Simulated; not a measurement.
# P5Y5, r2SCAN: a self-consistent calculation at fixed positions

Program: an electronic-structure code (development build), plane waves with its own PAW datasets. The cell is a slab in vacuum. It was generated, and needn't be a real material.

## Input

Lengths are in Å, energies in eV and positions fractional. Keys for the starting density, mixing and convergence are left out.

```yaml
crystal:
  lattice:
    - [3.73732, 0.0, 0.0]
    - [-1.771436, 3.374642, 0.0]
    - [0.0, 0.0, 23.520827]
  atoms:
    - { symbol: P, position: [0.001146, 0.861976, 0.035477] }
    - { symbol: P, position: [0.32384, 0.463671, 0.18139] }
    - { symbol: P, position: [0.597871, 0.079388, 0.302386] }
    - { symbol: P, position: [0.843821, 0.665232, 0.440013] }
    - { symbol: P, position: [0.187335, 0.216177, 0.574249] }
    - { symbol: "Y", position: [0.626418, 0.172097, 0.116522] }
    - { symbol: "Y", position: [0.973613, 0.744578, 0.24384] }
    - { symbol: "Y", position: [0.148207, 0.360277, 0.368822] }
    - { symbol: "Y", position: [0.572345, 0.024776, 0.515405] }
    - { symbol: "Y", position: [0.799219, 0.568972, 0.650314] }
kpoints:
  mp_grid: { grid: [5, 5, 1], shift: [0.0, 0.5, 0.0] }
magnetization:
  spin_polarized: false
scf:
  occupations: { method: fermi_dirac, width: 0.0943 }
  lower_state_search: "off"
hamiltonian:
  pseudopotentials: { kind: paw }
  xc: r2scan
basis:
  ecutwfc: 500
```

## Result

- Free energy: -23104.0612 eV per cell, -2310.4061 eV per atom (its zero depends on the PAW datasets)
- Energy extrapolated to zero smearing: -23103.9883 eV per cell
- Valence electrons: 80
- k-points at the start of the run: 13
- Spin: not polarised

Electrons near each atom are the smooth valence density's integral over a sphere (radii in Å: P 1.39, Y 1.40). The spheres may overlap, only waves up to 11 Å⁻¹ are summed, and the values aren't ionic charges.

| Atom | Electrons |
|---|---|
| P 1 | 4.07 |
| P 2 | 4.99 |
| P 3 | 5.04 |
| P 4 | 4.71 |
| P 5 | 4.95 |
| Y 6 | 9.01 |
| Y 7 | 9.26 |
| Y 8 | 9.11 |
| Y 9 | 9.18 |
| Y 10 | 8.78 |

Long-wave Fourier components of the smooth valence density, as the integral over the cell of the density times exp(-iG·r), in electrons:

| h k l | d, Å | Re | Im |
|---|---|---|---|
| 0 0 1 | 23.521 | -19.7 | -26.0 |
| 0 0 2 | 11.760 | 0.71 | -15.7 |
| 0 0 3 | 7.840 | 0.91 | 2.89 |
| 0 0 4 | 5.880 | -5.51 | -2.74 |
| 0 0 5 | 4.704 | -3.38 | -3.06 |
| 0 0 6 | 3.920 | 3.59 | -1.60 |
| 0 1 0 | 3.375 | -0.04 | -2.68 |
| 0 0 7 | 3.360 | -8.91 | 12.3 |
| 0 1 1 | 3.340 | 0.08 | -1.12 |
| 0 1 -1 | 3.340 | 4.42 | 2.94 |
| 1 0 0 | 3.309 | 2.99 | 7.47 |
| 1 0 1 | 3.277 | -3.91 | -3.27 |
| 1 0 -1 | 3.277 | 2.55 | 1.96 |
| 0 1 2 | 3.244 | 8.24 | -6.36 |

This state isn't known to be the ground state.
